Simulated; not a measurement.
# InAg2La, BLYP: a self-consistent calculation at fixed positions

Program: an electronic-structure code (development build), plane waves with its own PAW datasets. The cell is a known structure type with other elements put in, at an estimated volume. It was generated, and needn't be a real material.

## Input

Lengths are in Å, energies in eV and positions fractional. Keys for the starting density, mixing and convergence are left out.

```yaml
crystal:
  lattice:
    - [0.0, 3.567121, 3.567121]
    - [3.567121, 0.0, 3.567121]
    - [3.567121, 3.567121, 0.0]
  atoms:
    - { symbol: In, position: [0.5, 0.5, 0.5] }
    - { symbol: Ag, position: [0.25, 0.25, 0.25] }
    - { symbol: Ag, position: [0.75, 0.75, 0.75] }
    - { symbol: La, position: [0.0, 0.0, 0.0] }
kpoints:
  mp_grid: { grid: [5, 5, 5], shift: [0.0, 0.0, 0.0] }
magnetization:
  spin_polarized: false
scf:
  occupations: { method: fermi_dirac }
  lower_state_search: "off"
hamiltonian:
  pseudopotentials: { kind: paw }
  xc: blyp
basis:
  ecutwfc: 420
```

## Result

- Free energy: -27095.5501 eV per cell, -6773.8875 eV per atom (its zero depends on the PAW datasets)
- Energy extrapolated to zero smearing: -27095.5194 eV per cell
- Valence electrons: 62
- k-points at the start of the run: 10
- Spin: not polarised

Electrons near each atom are the smooth valence density's integral over a sphere (radii in Å: In 1.40, Ag 1.40, La 1.40). The spheres may overlap, only waves up to 11 Å⁻¹ are summed, and the values aren't ionic charges.

| Atom | Electrons |
|---|---|
| In 1 | 11.50 |
| Ag 2 | 18.15 |
| Ag 3 | 18.15 |
| La 4 | 8.29 |

Long-wave Fourier components of the smooth valence density, as its integral over the cell times exp(-iG·r), in electrons:

| h k l | d, Å | Re | Im |
|---|---|---|---|
| 0 0 1 | 4.119 | -3.38 | 0.00 |
| 0 1 0 | 4.119 | -3.38 | 0.00 |
| 1 0 0 | 4.119 | -3.38 | 0.00 |
| 1 1 1 | 4.119 | -3.38 | 0.00 |
| 0 1 1 | 3.567 | -14.4 | 0.00 |
| 1 0 1 | 3.567 | -14.4 | 0.00 |
| 1 1 0 | 3.567 | -14.4 | 0.00 |
| 1 2 1 | 2.522 | 31.0 | 0.00 |
| 2 1 1 | 2.522 | 31.0 | 0.00 |
| 0 1 -1 | 2.522 | 31.0 | 0.00 |
| 1 0 -1 | 2.522 | 31.0 | 0.00 |
| 1 1 2 | 2.522 | 31.0 | 0.00 |
| 1 -1 0 | 2.522 | 31.0 | 0.00 |
| 0 1 2 | 2.151 | -3.37 | 0.00 |

This state isn't known to be the ground state.
